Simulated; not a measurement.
# PdPtF6, r2SCAN: a self-consistent calculation at fixed positions

Program: an electronic-structure code (development build), plane waves with its own PAW datasets. The cell is a slab in vacuum. It was generated, and needn't be a real material.

## Input

Lengths are in Å, energies in eV and positions fractional. Keys for the starting density, mixing and convergence are left out.

```yaml
crystal:
  lattice:
    - [5.693837, 0.0, 0.0]
    - [-2.462705, -4.577946, 0.0]
    - [0.0, 0.0, 16.111368]
  atoms:
    - { symbol: Pd, position: [0.18923, 0.857747, 0.133717] }
    - { symbol: Pt, position: [0.540535, 0.519609, 0.015704] }
    - { symbol: F, position: [0.868808, 0.017757, 0.177671] }
    - { symbol: F, position: [0.792711, 0.439709, 0.064349] }
    - { symbol: F, position: [0.760906, 0.946968, 0.00103] }
    - { symbol: F, position: [0.390904, 0.58959, 0.136147] }
    - { symbol: F, position: [0.428963, 0.116723, 0.210962] }
    - { symbol: F, position: [0.250074, 0.028989, 0.03155] }
kpoints:
  mp_grid: { grid: [4, 4, 1], shift: [0.5, 0.0, 0.0] }
magnetization:
  spin_polarized: false
scf:
  occupations: { method: methfessel_paxton, width: 0.0423 }
  lower_state_search: "off"
hamiltonian:
  pseudopotentials: { kind: paw }
  xc: r2scan
basis:
  ecutwfc: 500
```

## Result

- Free energy: -24367.5936 eV per cell, -3045.9492 eV per atom (its zero depends on the PAW datasets)
- Energy extrapolated to zero smearing: -24367.5928 eV per cell
- Valence electrons: 78
- k-points at the start of the run: 8
- Spin: not polarised

Electrons near each atom are the smooth valence density's integral over a sphere (radii in Å: Pd 1.40, Pt 1.40, F 0.96). The spheres may overlap, only waves up to 11 Å⁻¹ are summed, and the values aren't ionic charges.

| Atom | Electrons |
|---|---|
| Pd 1 | 17.25 |
| Pt 2 | 16.82 |
| F 3 | 6.50 |
| F 4 | 6.70 |
| F 5 | 6.63 |
| F 6 | 6.59 |
| F 7 | 6.62 |
| F 8 | 6.72 |

Long-wave Fourier components of the smooth valence density, as the integral over the cell of the density times exp(-iG·r), in electrons:

| h k l | d, Å | Re | Im |
|---|---|---|---|
| 0 0 1 | 16.111 | 58.6 | -37.4 |
| 0 0 2 | 8.056 | 20.8 | -42.7 |
| 0 0 3 | 5.370 | -0.21 | -20.4 |
| 1 0 0 | 5.014 | -12.7 | -5.75 |
| 1 0 1 | 4.788 | -20.7 | 1.31 |
| 1 0 -1 | 4.788 | -0.84 | -2.84 |
| 1 -1 0 | 4.652 | 10.2 | -14.4 |
| 0 1 0 | 4.578 | 7.34 | 9.80 |
| 1 -1 1 | 4.469 | 2.58 | -7.74 |
| 1 -1 -1 | 4.469 | 20.4 | -12.5 |
| 0 1 1 | 4.404 | 4.54 | -1.73 |
| 0 1 -1 | 4.404 | -5.46 | 19.0 |
| 1 0 2 | 4.257 | -20.5 | 9.82 |
| 1 0 -2 | 4.257 | 2.93 | 9.21 |

This state isn't known to be the ground state.
